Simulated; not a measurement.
# NbO3Ba, PBE +U with spin-orbit coupling: a self-consistent calculation at fixed positions

Program: an electronic-structure code (development build), plane waves with its own PAW datasets. The cell is a known structure type with other elements put in, at an estimated volume. It was generated, and needn't be a real material.

## Input

Lengths are in Å, energies in eV and positions fractional. Keys for the starting density, mixing and convergence are left out.

```yaml
crystal:
  lattice:
    - [4.17662529, 0.0, 0.0]
    - [0.0, 4.17662529, 0.0]
    - [0.0, 0.0, 4.17662529]
  atoms:
    - { symbol: Nb, position: [0.0, 0.0, 0.0] }
    - { symbol: O, position: [0.5, 0.0, 0.0] }
    - { symbol: O, position: [0.0, 0.5, 0.0] }
    - { symbol: O, position: [0.0, 0.0, 0.5] }
    - { symbol: Ba, position: [0.5, 0.5, 0.5] }
kpoints:
  mp_grid: { grid: [4, 4, 4], shift: [0.5, 0.5, 0.5] }
magnetization:
  noncollinear: true
  spin_orbit: true
scf:
  occupations: { method: fermi_dirac }
hamiltonian:
  pseudopotentials: { kind: paw_fr }
  xc: pbe
  hubbard:
    projectors: all-electron-ortho-atomic
    sites: [{ species: Nb, l: d, u: 1.68, j: 0.31 }]
basis:
  ecutwfc: 420
```

## Result

- Free energy: -12215.1167 eV per cell, -2443.0233 eV per atom (its zero depends on the PAW datasets)
- Energy extrapolated to zero smearing: -12215.0735 eV per cell
- Valence electrons: 41
- k-points at the start of the run: 4
- Spin: spinor wavefunctions, with every site's spin moment under 0.01 μB

Electrons near each atom are the smooth valence density's integral over a sphere (radii in Å: Nb 1.40, O 0.95, Ba 1.40). The spheres may overlap, only waves up to 11 Å⁻¹ are summed, and the values aren't ionic charges.

| Atom | Electrons |
|---|---|
| Nb 1 | 11.59 |
| O 2 | 5.69 |
| O 3 | 5.69 |
| O 4 | 5.69 |
| Ba 5 | 7.38 |

Eigenvalues of the Hubbard occupation matrices (spin and orbital together):

- Nb 1 4d: 0.31 0.31 0.31 0.31 0.35 0.35 0.39 0.39 0.39 0.39

Long-wave Fourier components of the smooth valence density, as its integral over the cell times exp(-iG·r), in electrons:

| h k l | d, Å | Re | Im |
|---|---|---|---|
| 0 0 1 | 4.177 | 8.62 | 0.00 |
| 0 1 0 | 4.177 | 8.62 | 0.00 |
| 1 0 0 | 4.177 | 8.62 | 0.00 |
| 0 1 1 | 2.953 | 5.41 | 0.00 |
| 0 1 -1 | 2.953 | 5.41 | 0.00 |
| 1 0 1 | 2.953 | 5.41 | 0.00 |
| 1 0 -1 | 2.953 | 5.41 | 0.00 |
| 1 1 0 | 2.953 | 5.41 | 0.00 |
| 1 -1 0 | 2.953 | 5.41 | 0.00 |
| 1 1 1 | 2.411 | -8.32 | 0.00 |
| 1 1 -1 | 2.411 | -8.32 | 0.00 |
| 1 -1 1 | 2.411 | -8.32 | 0.00 |
| 1 -1 -1 | 2.411 | -8.32 | 0.00 |
| 0 0 2 | 2.088 | 14.8 | 0.00 |

A later search on this cell and these settings reached a state 6.3 meV per atom lower, so the state above isn't the ground state.
